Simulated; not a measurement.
# K2In2Te3, a composed functional: a self-consistent calculation at fixed positions

Program: an electronic-structure code (development build), plane waves with its own PAW datasets. The cell is a crystal's, with a point defect. It was generated, and needn't be a real material.

## Input

Lengths are in Å, energies in eV and positions fractional. Keys for the starting density, mixing and convergence are left out.

```yaml
crystal:
  lattice:
    - [-4.084149, 4.194689, 3.664845]
    - [4.057192, -4.185457, 3.622291]
    - [4.188952, 4.290261, -3.653989]
  atoms:
    - { symbol: K, position: [0.280527, 0.265123, 0.016966] }
    - { symbol: K, position: [0.781672, 0.757636, 0.022673] }
    - { symbol: In, position: [0.740387, 0.244848, 0.473804] }
    - { symbol: In, position: [0.226259, 0.709498, 0.479003] }
    - { symbol: Te, position: [0.279646, 0.75914, 0.131925] }
    - { symbol: Te, position: [0.852392, 0.661683, 0.500403] }
    - { symbol: Te, position: [0.641392, 0.145923, 0.82825] }
kpoints:
  mp_grid: { grid: [3, 4, 3], shift: [0.5, 0.5, 0.5] }
magnetization:
  spin_polarized: false
scf:
  occupations: { method: fermi_dirac }
  lower_state_search: "off"
hamiltonian:
  pseudopotentials: { kind: paw }
  xc: { exchange: r2scan, correlation: pbe }
basis:
  ecutwfc: 500
```

## Result

- Free energy: -35294.6841 eV per cell, -5042.0977 eV per atom (its zero depends on the PAW datasets)
- Energy extrapolated to zero smearing: -35294.6494 eV per cell
- Valence electrons: 92
- k-points at the start of the run: 18
- Spin: not polarised

Electrons near each atom are the smooth valence density's integral over a sphere (radii in Å: K 1.40, In 1.40, Te 1.40). The spheres may overlap, only waves up to 11 Å⁻¹ are summed, and the values aren't ionic charges.

| Atom | Electrons |
|---|---|
| K 1 | 7.84 |
| K 2 | 7.83 |
| In 3 | 11.40 |
| In 4 | 11.55 |
| Te 5 | 14.20 |
| Te 6 | 14.37 |
| Te 7 | 14.16 |

Long-wave Fourier components of the smooth valence density, as its integral over the cell times exp(-iG·r), in electrons:

| h k l | d, Å | Re | Im |
|---|---|---|---|
| 0 0 1 | 5.988 | -5.05 | -3.06 |
| 1 -1 0 | 5.839 | -29.5 | -12.2 |
| 1 0 0 | 5.535 | -1.86 | 8.13 |
| 0 1 -1 | 5.520 | -5.72 | -14.1 |
| 1 0 -1 | 5.481 | 3.63 | -9.06 |
| 0 1 0 | 5.439 | -0.81 | 13.8 |
| 1 -1 1 | 4.242 | 14.6 | 9.02 |
| 1 -1 -1 | 4.122 | 11.7 | 9.97 |
| 1 1 -1 | 3.643 | 2.24 | 7.97 |
| 0 1 -2 | 3.378 | -29.3 | 7.92 |
| 1 0 1 | 3.375 | -25.5 | -15.9 |
| 1 0 -2 | 3.338 | 27.6 | 7.84 |
| 2 -1 0 | 3.331 | 20.4 | -0.77 |
| 0 1 1 | 3.323 | 24.9 | 0.01 |

This state isn't known to be the ground state.
